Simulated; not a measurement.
# Au2Mn, a composed functional: a self-consistent calculation at fixed positions

Program: an electronic-structure code (development build), plane waves with its own PAW datasets. The cell is a crystal's, with a point defect. It was generated, and needn't be a real material.

## Input

Lengths are in Å, energies in eV and positions fractional. Keys for the starting density, mixing and convergence are left out.

```yaml
crystal:
  lattice:
    - [0.050795, 3.342033, 0.075574]
    - [3.374433, 0.050795, 0.029316]
    - [1.675165, 1.599874, -4.210122]
  atoms:
    - { symbol: Au, position: [0.00555, 0.001777, 0.001038] }
    - { symbol: Au, position: [0.357557, 0.342159, 0.292645] }
    - { symbol: Mn, position: [0.654192, 0.672294, 0.687408], spin: 4.5 }
kpoints:
  mp_grid: { grid: [3, 3, 3], shift: [0, 0, 0] }
magnetization:
  spin_polarized: true
scf:
  occupations: { method: gaussian, width: 0.0226 }
  lower_state_search: full
hamiltonian:
  pseudopotentials: { kind: paw }
  xc:
    exchange: pbe
    correlation: pbe
    exx: { coeff: 0.409, omega: 0.238 }
basis:
  ecutwfc: 420
```

## Result

The hybrid ran on the mesh above. Its free energy and density were then corrected to a 6×6×4 mesh, by adding the change that a PBE run showed between the two meshes.

- Free energy: -30206.8186 eV per cell, -10068.9395 eV per atom (its zero depends on the PAW datasets)
- Valence electrons: 53
- Spin: collinear
- Total spin moment of the cell: about 4.0 μB

Electrons near each atom are the smooth valence density's integral over a sphere (radii in Å: Au 1.40, Mn 1.40). The spheres may overlap, only waves up to 11 Å⁻¹ are summed, and the values aren't ionic charges. The spin moments are the program's own, from other spheres that don't overlap.

| Atom | Electrons | Spin moment, μB |
|---|---|---|
| Au 1 | 18.16 | -0.06 |
| Au 2 | 18.11 | -0.06 |
| Mn 3 | 14.13 | 4.22 |

Long-wave Fourier components of the smooth valence density, as its integral over the cell times exp(-iG·r), in electrons:

| h k l | d, Å | Re | Im |
|---|---|---|---|
| 0 0 1 | 4.259 | 6.23 | -3.10 |
| 1 0 0 | 3.157 | -1.44 | -1.26 |
| 0 1 0 | 3.154 | 0.57 | -1.03 |
| 0 1 1 | 3.119 | -2.63 | 0.77 |
| 1 0 1 | 3.062 | -0.75 | 0.46 |
| 1 1 1 | 2.409 | 27.4 | -0.81 |
| 1 -1 0 | 2.338 | 26.4 | -0.09 |
| 1 0 -1 | 2.212 | 23.9 | -1.81 |
| 0 1 -1 | 2.190 | 24.0 | -1.76 |
| 0 1 2 | 2.155 | 22.8 | 0.96 |
| 1 1 0 | 2.137 | 1.70 | -0.03 |
| 0 0 2 | 2.129 | -4.59 | -1.74 |
| 1 0 2 | 2.116 | 22.8 | 0.92 |
| 1 -1 -1 | 2.067 | 4.05 | -0.28 |

This state isn't known to be the ground state.
